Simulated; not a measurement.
# Ni2ScSn, PBE: a self-consistent calculation at fixed positions

Program: an electronic-structure code (development build), plane waves with its own PAW datasets. The cell is a known structure type with other elements put in, at an estimated volume. It was generated, and needn't be a real material.

## Input

Lengths are in Å, energies in eV and positions fractional. Keys for the starting density, mixing and convergence are left out.

```yaml
crystal:
  lattice:
    - [0.0, 3.120755, 3.120755]
    - [3.120755, 0.0, 3.120755]
    - [3.120755, 3.120755, 0.0]
  atoms:
    - { symbol: Ni, position: [0.25, 0.25, 0.25] }
    - { symbol: Ni, position: [0.75, 0.75, 0.75] }
    - { symbol: Sc, position: [0.5, 0.5, 0.5] }
    - { symbol: Sn, position: [0.0, 0.0, 0.0] }
kpoints:
  mp_grid: { grid: [5, 5, 5], shift: [0.0, 0.0, 0.0] }
magnetization:
  spin_polarized: false
scf:
  occupations: { method: fermi_dirac }
  lower_state_search: "off"
hamiltonian:
  pseudopotentials: { kind: paw }
  xc: pbe
basis:
  ecutwfc: 420
```

## Result

- Free energy: -19841.6861 eV per cell, -4960.4215 eV per atom (its zero depends on the PAW datasets)
- Energy extrapolated to zero smearing: -19841.6383 eV per cell
- Valence electrons: 61
- k-points at the start of the run: 10
- Spin: not polarised

Electrons near each atom are the smooth valence density's integral over a sphere (radii in Å: Ni 1.38, Sc 1.40, Sn 1.40). The spheres may overlap, only waves up to 11 Å⁻¹ are summed, and the values aren't ionic charges.

| Atom | Electrons |
|---|---|
| Ni 1 | 17.73 |
| Ni 2 | 17.73 |
| Sc 3 | 9.66 |
| Sn 4 | 12.38 |

Long-wave Fourier components of the smooth valence density, as its integral over the cell times exp(-iG·r), in electrons:

| h k l | d, Å | Re | Im |
|---|---|---|---|
| 0 0 1 | 3.603 | 2.10 | 0.00 |
| 0 1 0 | 3.603 | 2.10 | 0.00 |
| 1 0 0 | 3.603 | 2.10 | 0.00 |
| 1 1 1 | 3.603 | 2.10 | 0.00 |
| 0 1 1 | 3.121 | -12.8 | 0.00 |
| 1 0 1 | 3.121 | -12.8 | 0.00 |
| 1 1 0 | 3.121 | -12.8 | 0.00 |
| 1 2 1 | 2.207 | 33.1 | 0.00 |
| 2 1 1 | 2.207 | 33.1 | 0.00 |
| 0 1 -1 | 2.207 | 33.1 | 0.00 |
| 1 0 -1 | 2.207 | 33.1 | 0.00 |
| 1 1 2 | 2.207 | 33.1 | 0.00 |
| 1 -1 0 | 2.207 | 33.1 | 0.00 |
| 0 1 2 | 1.882 | 1.06 | 0.00 |

This state isn't known to be the ground state.
